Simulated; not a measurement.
# ScB12, PBE: a self-consistent calculation at fixed positions

Program: an electronic-structure code (development build), plane waves with its own PAW datasets. The cell is a slab in vacuum. It was generated, and needn't be a real material.

## Input

Lengths are in Å, energies in eV and positions fractional. Keys for the starting density, mixing and convergence are left out.

```yaml
crystal:
  lattice:
    - [5.191469, 0.0, 0.0]
    - [-2.566995, 4.499387, 0.0]
    - [0.0, 0.0, 17.250161]
  atoms:
    - { symbol: Sc, position: [0.229596, 0.781093, 0.167379] }
    - { symbol: B, position: [0.673007, 0.67536, 0.127665] }
    - { symbol: B, position: [0.674015, 0.327712, 0.12333] }
    - { symbol: B, position: [0.877123, 0.440069, 0.042155] }
    - { symbol: B, position: [0.896026, 0.781094, 0.041406] }
    - { symbol: B, position: [0.787633, 0.89842, 0.207695] }
    - { symbol: B, position: [0.200975, 0.096608, 0.040832] }
    - { symbol: B, position: [0.212417, 0.437344, 0.041299] }
    - { symbol: B, position: [0.763726, 0.210366, 0.205184] }
    - { symbol: B, position: [0.127779, 0.238865, 0.208464] }
    - { symbol: B, position: [0.55845, 0.780048, 0.042442] }
    - { symbol: B, position: [0.557069, 0.113541, 0.040139] }
    - { symbol: B, position: [0.32387, 0.334922, 0.122751] }
kpoints:
  mp_grid: { grid: [4, 4, 1], shift: [0.5, 0.0, 0.0] }
magnetization:
  spin_polarized: false
scf:
  occupations: { method: fermi_dirac }
  lower_state_search: "off"
hamiltonian:
  pseudopotentials: { kind: paw }
  xc: pbe
basis:
  ecutwfc: 420
```

## Result

- Free energy: -4000.0069 eV per cell, -307.6928 eV per atom (its zero depends on the PAW datasets)
- Energy extrapolated to zero smearing: -3999.9560 eV per cell
- Valence electrons: 47
- k-points at the start of the run: 8
- Spin: not polarised

Electrons near each atom are the smooth valence density's integral over a sphere (radii in Å: Sc 1.40, B 1.15). The spheres may overlap, only waves up to 11 Å⁻¹ are summed, and the values aren't ionic charges.

| Atom | Electrons |
|---|---|
| Sc 1 | 9.45 |
| B 2 | 3.37 |
| B 3 | 3.49 |
| B 4 | 3.34 |
| B 5 | 3.32 |
| B 6 | 3.03 |
| B 7 | 3.26 |
| B 8 | 3.20 |
| B 9 | 3.01 |
| B 10 | 2.89 |
| B 11 | 3.16 |
| B 12 | 3.22 |
| B 13 | 3.41 |

Long-wave Fourier components of the smooth valence density, as its integral over the cell times exp(-iG·r), in electrons:

| h k l | d, Å | Re | Im |
|---|---|---|---|
| 0 0 1 | 17.250 | 30.9 | -28.4 |
| 0 0 2 | 8.625 | 2.19 | -29.1 |
| 0 0 3 | 5.750 | -9.10 | -10.3 |
| 1 0 0 | 4.509 | 0.70 | -3.38 |
| 0 1 0 | 4.499 | 1.19 | 3.27 |
| 1 -1 0 | 4.484 | -3.46 | -0.79 |
| 1 0 1 | 4.363 | -3.58 | -2.84 |
| 1 0 -1 | 4.363 | 2.46 | -0.79 |
| 0 1 1 | 4.354 | 2.43 | 0.28 |
| 0 1 -1 | 4.354 | -3.36 | 3.42 |
| 1 -1 1 | 4.340 | -1.48 | 1.75 |
| 1 -1 -1 | 4.340 | -1.41 | -4.85 |
| 0 0 4 | 4.312 | -1.06 | 1.81 |
| 1 0 2 | 3.996 | -5.30 | 2.43 |

This state isn't known to be the ground state.
